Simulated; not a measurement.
# HgSnCu2S4, RPBE +U: a self-consistent calculation at fixed positions

Program: an electronic-structure code (development build), plane waves with its own PAW datasets. The cell is strained, with displaced atoms. It was generated, and needn't be a real material.

## Input

Lengths are in Å, energies in eV and positions fractional. Keys for the starting density, mixing and convergence are left out.

```yaml
crystal:
  lattice:
    - [-0.102685, 5.334973, 0.126356]
    - [5.287716, -0.102685, 0.080787]
    - [2.513897, 2.493181, -5.227792]
  atoms:
    - { symbol: Hg, position: [0.005306, 0.96712, 0.006874] }
    - { symbol: Sn, position: [0.50189, 0.51094, 0.006312] }
    - { symbol: Cu, position: [0.264521, 0.777383, 0.495533], spin: 1, spin_axis: [-0.20588, -0.87971, -0.42863] }
    - { symbol: Cu, position: [0.750113, 0.235143, 0.504415], spin: 1, spin_axis: [-0.04796, 0.53107, 0.84597] }
    - { symbol: S, position: [0.563613, 0.559787, 0.319132] }
    - { symbol: S, position: [0.408777, 0.908093, 0.699058] }
    - { symbol: S, position: [0.11254, 0.162749, 0.284552] }
    - { symbol: S, position: [0.855849, 0.40977, 0.71452] }
kpoints:
  mp_grid: { grid: [4, 4, 4], shift: [0.5, 0.0, 0.5] }
magnetization:
  noncollinear: true
  spin_orbit: false
scf:
  occupations: { method: cold, width: 0.0115 }
hamiltonian:
  pseudopotentials: { kind: paw }
  xc: rpbe
  hubbard:
    projectors: all-electron-ortho-atomic
    sites: [{ species: Cu, l: d, u_eff: 3.87 }]
basis:
  ecutwfc: 420
```

## Result

- Free energy: -36742.5551 eV per cell, -4592.8194 eV per atom (its zero depends on the PAW datasets)
- Energy extrapolated to zero smearing: -36742.5551 eV per cell
- Valence electrons: 96
- k-points at the start of the run: 64
- Spin: spinor wavefunctions, with every site's spin moment under 0.01 μB

Electrons near each atom are the smooth valence density's integral over a sphere (radii in Å: Hg 1.40, Sn 1.40, Cu 1.40, S 1.32). The spheres may overlap, only waves up to 11 Å⁻¹ are summed, and the values aren't ionic charges.

| Atom | Electrons |
|---|---|
| Hg 1 | 18.61 |
| Sn 2 | 12.65 |
| Cu 3 | 19.10 |
| Cu 4 | 19.60 |
| S 5 | 5.66 |
| S 6 | 5.83 |
| S 7 | 5.68 |
| S 8 | 5.59 |

Eigenvalues of the Hubbard occupation matrices (spin and orbital together):

- Cu 3 3d: 0.97 0.97 0.98 0.98 0.98 0.98 0.99 0.99 0.99 0.99
- Cu 4 3d: 0.97 0.97 0.98 0.98 0.98 0.98 0.98 0.98 0.99 0.99

Long-wave Fourier components of the smooth valence density, as its integral over the cell times exp(-iG·r), in electrons:

| h k l | d, Å | Re | Im |
|---|---|---|---|
| 0 0 1 | 5.325 | -11.8 | -0.98 |
| 1 0 0 | 4.858 | 2.30 | -0.41 |
| 0 1 0 | 4.793 | 7.81 | 1.83 |
| 1 0 1 | 4.676 | 5.21 | -1.25 |
| 0 1 1 | 4.675 | 0.52 | 5.10 |
| 1 -1 0 | 3.828 | -7.93 | -2.89 |
| 1 1 1 | 3.679 | -7.09 | 3.54 |
| 1 -1 -1 | 3.125 | 48.7 | 8.68 |
| 1 1 0 | 3.107 | 50.2 | -11.1 |
| 1 -1 1 | 3.091 | 51.4 | -13.9 |
| 1 0 -1 | 3.021 | 8.98 | 0.00 |
| 0 1 -1 | 2.990 | 1.17 | 2.58 |
| 1 1 2 | 2.952 | 49.0 | 6.95 |
| 0 1 2 | 2.905 | 7.58 | 2.45 |

This state isn't known to be the ground state.
